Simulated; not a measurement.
# F8Ag3Br, r2SCAN: a self-consistent calculation at fixed positions

Program: an electronic-structure code (development build), plane waves with its own PAW datasets. The cell is a crystal's, with a point defect. It was generated, and needn't be a real material.

## Input

Lengths are in Å, energies in eV and positions fractional. Keys for the starting density, mixing and convergence are left out.

```yaml
crystal:
  lattice:
    - [5.587087, 0.025836, 0.0197]
    - [0.027057, 5.842933, 0.02536]
    - [0.018048, 0.022185, 5.175193]
  atoms:
    - { symbol: F, position: [0.302623, 0.829304, 0.192296] }
    - { symbol: F, position: [0.193336, 0.114732, 0.659407] }
    - { symbol: F, position: [0.839524, 0.619604, 0.818682] }
    - { symbol: F, position: [0.692316, 0.388486, 0.296275] }
    - { symbol: F, position: [0.695059, 0.134174, 0.845167] }
    - { symbol: F, position: [0.823169, 0.861872, 0.313335] }
    - { symbol: F, position: [0.197651, 0.362767, 0.199469] }
    - { symbol: F, position: [0.299308, 0.612329, 0.68416] }
    - { symbol: Ag, position: [0.013036, 0.991551, 0.002933] }
    - { symbol: Br, position: [0.496772, 0.977058, 0.485014] }
    - { symbol: Ag, position: [0.511548, 0.504219, 0.996075] }
    - { symbol: Ag, position: [0.005575, 0.511619, 0.492051] }
kpoints:
  mp_grid: { grid: [3, 3, 4], shift: [0.0, 0.5, 0.5] }
magnetization:
  spin_polarized: false
scf:
  occupations: { method: cold, width: 0.0233 }
  lower_state_search: "off"
hamiltonian:
  pseudopotentials: { kind: paw }
  xc: r2scan
total_charge: -1
basis:
  ecutwfc: 500
```

## Result

- Free energy: -32065.7245 eV per cell, -2672.1437 eV per atom (its zero depends on the PAW datasets)
- Energy extrapolated to zero smearing: -32065.7244 eV per cell
- Valence electrons: 121
- k-points at the start of the run: 18
- Spin: not polarised

Electrons near each atom are the smooth valence density's integral over a sphere (radii in Å: F 0.96, Ag 1.40, Br 1.40). The spheres may overlap, only waves up to 11 Å⁻¹ are summed, and the values aren't ionic charges.

| Atom | Electrons |
|---|---|
| F 1 | 6.70 |
| F 2 | 6.66 |
| F 3 | 6.73 |
| F 4 | 6.74 |
| F 5 | 6.67 |
| F 6 | 6.69 |
| F 7 | 6.72 |
| F 8 | 6.74 |
| Ag 9 | 18.09 |
| Br 10 | 5.91 |
| Ag 11 | 18.12 |
| Ag 12 | 18.18 |

Long-wave Fourier components of the smooth valence density, as its integral over the cell times exp(-iG·r), in electrons:

| h k l | d, Å | Re | Im |
|---|---|---|---|
| 0 1 0 | 5.843 | -14.0 | 4.29 |
| 1 0 0 | 5.587 | 13.5 | -1.85 |
| 0 0 1 | 5.175 | 11.6 | -2.90 |
| 1 1 0 | 4.057 | 12.3 | 0.87 |
| 1 -1 0 | 4.019 | 10.2 | -3.75 |
| 0 1 1 | 3.890 | 11.0 | -0.36 |
| 0 1 -1 | 3.857 | 9.40 | -1.47 |
| 1 0 1 | 3.810 | -11.1 | 3.50 |
| 1 0 -1 | 3.783 | -11.4 | 3.73 |
| 1 1 1 | 3.210 | 38.9 | -1.07 |
| 1 -1 -1 | 3.176 | 34.5 | -0.86 |
| 1 1 -1 | 3.176 | 40.2 | -0.58 |
| 1 -1 1 | 3.173 | 35.6 | -2.83 |
| 0 2 0 | 2.921 | 36.7 | -1.40 |

This state isn't known to be the ground state.
